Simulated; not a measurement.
# Cl6Gd2, a composed functional: a self-consistent calculation at fixed positions

Program: an electronic-structure code (development build), plane waves with its own PAW datasets. The cell is a slab in vacuum. It was generated, and needn't be a real material.

## Input

Lengths are in Å, energies in eV and positions fractional. Keys for the starting density, mixing and convergence are left out.

```yaml
crystal:
  lattice:
    - [8.471338, 0.0, 0.0]
    - [-0.016404, -6.28172, 0.0]
    - [0.0, 0.0, 20.01077801]
  atoms:
    - { symbol: Cl, position: [0.752632, 0.848712, 0.45902683] }
    - { symbol: Cl, position: [0.270662, 0.180168, 0.42477109] }
    - { symbol: Cl, position: [0.432877, 0.831049, 0.55899148] }
    - { symbol: Cl, position: [0.923778, 0.383467, 0.50762674] }
    - { symbol: Cl, position: [0.591774, 0.417504, 0.51119975] }
    - { symbol: Cl, position: [0.083748, 0.871496, 0.5589642] }
    - { symbol: Gd, position: [0.732098, 0.692723, 0.57522891] }
    - { symbol: Gd, position: [0.269058, 0.563118, 0.48818629] }
kpoints:
  mp_grid: { grid: [2, 3, 1], shift: [0.0, 0.0, 0.0] }
magnetization:
  spin_polarized: false
scf:
  occupations: { method: fermi_dirac }
  lower_state_search: "off"
hamiltonian:
  pseudopotentials: { kind: paw }
  xc: { exchange: rpw86, correlation: pbe }
efield:
  axis: 3
  dipole_correction: true
  amplitude: 0.186
basis:
  ecutwfc: 420
```

## Result

- Free energy: -25360.5695 eV per cell, -3170.0712 eV per atom (its zero depends on the PAW datasets)
- Energy extrapolated to zero smearing: -25360.1784 eV per cell
- Valence electrons: 78
- k-points at the start of the run: 4
- Spin: not polarised

Electrons near each atom are the smooth valence density's integral over a sphere (radii in Å: Cl 1.28, Gd 1.40). The spheres may overlap, only waves up to 11 Å⁻¹ are summed, and the values aren't ionic charges.

| Atom | Electrons |
|---|---|
| Cl 1 | 6.15 |
| Cl 2 | 6.14 |
| Cl 3 | 6.25 |
| Cl 4 | 6.13 |
| Cl 5 | 6.26 |
| Cl 6 | 6.15 |
| Gd 7 | 15.81 |
| Gd 8 | 15.62 |

Long-wave Fourier components of the smooth valence density, as its integral over the cell times exp(-iG·r), in electrons:

| h k l | d, Å | Re | Im |
|---|---|---|---|
| 0 0 1 | 20.011 | -72.9 | 7.42 |
| 0 0 2 | 10.005 | 59.2 | -12.8 |
| 1 0 0 | 8.471 | -4.35 | 0.61 |
| 1 0 1 | 7.801 | -3.69 | -0.38 |
| 1 0 -1 | 7.801 | 11.7 | 0.61 |
| 0 0 3 | 6.670 | -40.7 | 14.9 |
| 1 0 2 | 6.465 | 10.2 | -1.24 |
| 1 0 -2 | 6.465 | -16.2 | -2.99 |
| 0 1 0 | 6.282 | -15.7 | 21.9 |
| 0 1 1 | 5.993 | 5.40 | -21.4 |
| 0 1 -1 | 5.993 | 26.1 | -18.5 |
| 0 1 2 | 5.320 | 1.68 | 17.0 |
| 0 1 -2 | 5.320 | -33.6 | 12.2 |
| 1 0 3 | 5.241 | -13.4 | 3.87 |

This state isn't known to be the ground state.
